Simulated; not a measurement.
# Ni2TiGa, PBE: a self-consistent calculation at fixed positions

Program: an electronic-structure code (development build), plane waves with its own PAW datasets. The cell is strained, with displaced atoms. It was generated, and needn't be a real material.

## Input

Lengths are in Å, energies in eV and positions fractional. Keys for the starting density, mixing and convergence are left out.

```yaml
crystal:
  lattice:
    - [-0.009086, 3.004442, 3.001527]
    - [2.996879, -0.011632, 3.004072]
    - [2.989838, 2.999947, -0.004591]
  atoms:
    - { symbol: Ni, position: [0.260677, 0.276034, 0.237759] }
    - { symbol: Ni, position: [0.768345, 0.748421, 0.736659] }
    - { symbol: Ti, position: [0.518605, 0.444373, 0.577592] }
    - { symbol: Ga, position: [0.039078, 0.986317, 0.960705] }
kpoints:
  mp_grid: { grid: [5, 5, 5], shift: [0.0, 0.0, 0.0] }
magnetization:
  spin_polarized: false
scf:
  occupations: { method: fermi_dirac }
  lower_state_search: "off"
hamiltonian:
  pseudopotentials: { kind: paw }
  xc: pbe
basis:
  ecutwfc: 420
```

## Result

- Free energy: -17963.7688 eV per cell, -4490.9422 eV per atom (its zero depends on the PAW datasets)
- Energy extrapolated to zero smearing: -17963.7140 eV per cell
- Valence electrons: 61
- k-points at the start of the run: 63
- Spin: not polarised

Electrons near each atom are the smooth valence density's integral over a sphere (radii in Å: Ni 1.38, Ti 1.40, Ga 1.40). The spheres may overlap, only waves up to 11 Å⁻¹ are summed, and the values aren't ionic charges.

| Atom | Electrons |
|---|---|
| Ni 1 | 17.83 |
| Ni 2 | 17.82 |
| Ti 3 | 11.08 |
| Ga 4 | 12.38 |

Long-wave Fourier components of the smooth valence density, as the integral over the cell of the density times exp(-iG·r), in electrons:

| h k l | d, Å | Re | Im |
|---|---|---|---|
| 0 1 0 | 3.477 | -0.37 | -1.76 |
| 1 0 0 | 3.473 | 2.15 | -1.50 |
| 0 0 1 | 3.466 | 2.27 | 6.22 |
| 1 1 1 | 3.459 | 3.84 | 2.74 |
| 1 0 1 | 3.008 | -12.2 | -3.90 |
| 1 1 0 | 3.005 | -10.8 | 4.84 |
| 0 1 1 | 2.998 | -11.4 | 1.87 |
| 1 -1 0 | 2.129 | 33.3 | -4.98 |
| 0 1 -1 | 2.128 | 32.2 | -0.77 |
| 2 1 1 | 2.123 | 33.5 | -6.90 |
| 1 0 -1 | 2.123 | 32.8 | -5.31 |
| 1 2 1 | 2.122 | 33.6 | -1.82 |
| 1 1 2 | 2.118 | 32.4 | -1.24 |
| 1 -1 1 | 1.817 | 5.97 | 3.06 |

This state isn't known to be the ground state. Spin polarisation was switched off, and a magnetic state may lie much lower.
